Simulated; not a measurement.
# CoHf, PBE: a self-consistent calculation at fixed positions

Program: an electronic-structure code (development build), plane waves with its own PAW datasets. The cell is a known structure type with other elements put in, at an estimated volume. It was generated, and needn't be a real material.

## Input

Lengths are in Å, energies in eV and positions fractional. Keys for the starting density, mixing and convergence are left out.

```yaml
crystal:
  lattice:
    - [3.277508, 0.0, 0.0]
    - [0.0, 3.277508, 0.0]
    - [0.0, 0.0, 3.277508]
  atoms:
    - { symbol: Co, position: [0.0, 0.0, 0.0] }
    - { symbol: Hf, position: [0.5, 0.5, 0.5] }
kpoints:
  mp_grid: { grid: [6, 6, 6], shift: [0.0, 0.0, 0.0] }
magnetization:
  spin_polarized: false
scf:
  occupations: { method: fermi_dirac }
  lower_state_search: "off"
hamiltonian:
  pseudopotentials: { kind: paw }
  xc: pbe
basis:
  ecutwfc: 420
```

## Result

- Free energy: -20848.1045 eV per cell, -10424.0522 eV per atom (its zero depends on the PAW datasets)
- Energy extrapolated to zero smearing: -20848.0776 eV per cell
- Valence electrons: 43
- k-points at the start of the run: 20
- Spin: not polarised

Electrons near each atom are the smooth valence density's integral over a sphere (radii in Å: Co 1.39, Hf 1.40). The spheres may overlap, only waves up to 11 Å⁻¹ are summed, and the values aren't ionic charges.

| Atom | Electrons |
|---|---|
| Co 1 | 16.54 |
| Hf 2 | 23.89 |

Long-wave Fourier components of the smooth valence density, as its integral over the cell times exp(-iG·r), in electrons:

| h k l | d, Å | Re | Im |
|---|---|---|---|
| 0 0 1 | 3.277 | -5.13 | 0.00 |
| 0 1 0 | 3.277 | -5.13 | 0.00 |
| 1 0 0 | 3.277 | -5.13 | 0.00 |
| 0 1 1 | 2.317 | 24.8 | 0.00 |
| 0 1 -1 | 2.317 | 24.8 | 0.00 |
| 1 0 1 | 2.317 | 24.8 | 0.00 |
| 1 0 -1 | 2.317 | 24.8 | 0.00 |
| 1 1 0 | 2.317 | 24.8 | 0.00 |
| 1 -1 0 | 2.317 | 24.8 | 0.00 |
| 1 1 1 | 1.892 | -2.36 | 0.00 |
| 1 1 -1 | 1.892 | -2.36 | 0.00 |
| 1 -1 1 | 1.892 | -2.36 | 0.00 |
| 1 -1 -1 | 1.892 | -2.36 | 0.00 |
| 0 0 2 | 1.639 | 17.0 | 0.00 |

This state isn't known to be the ground state.
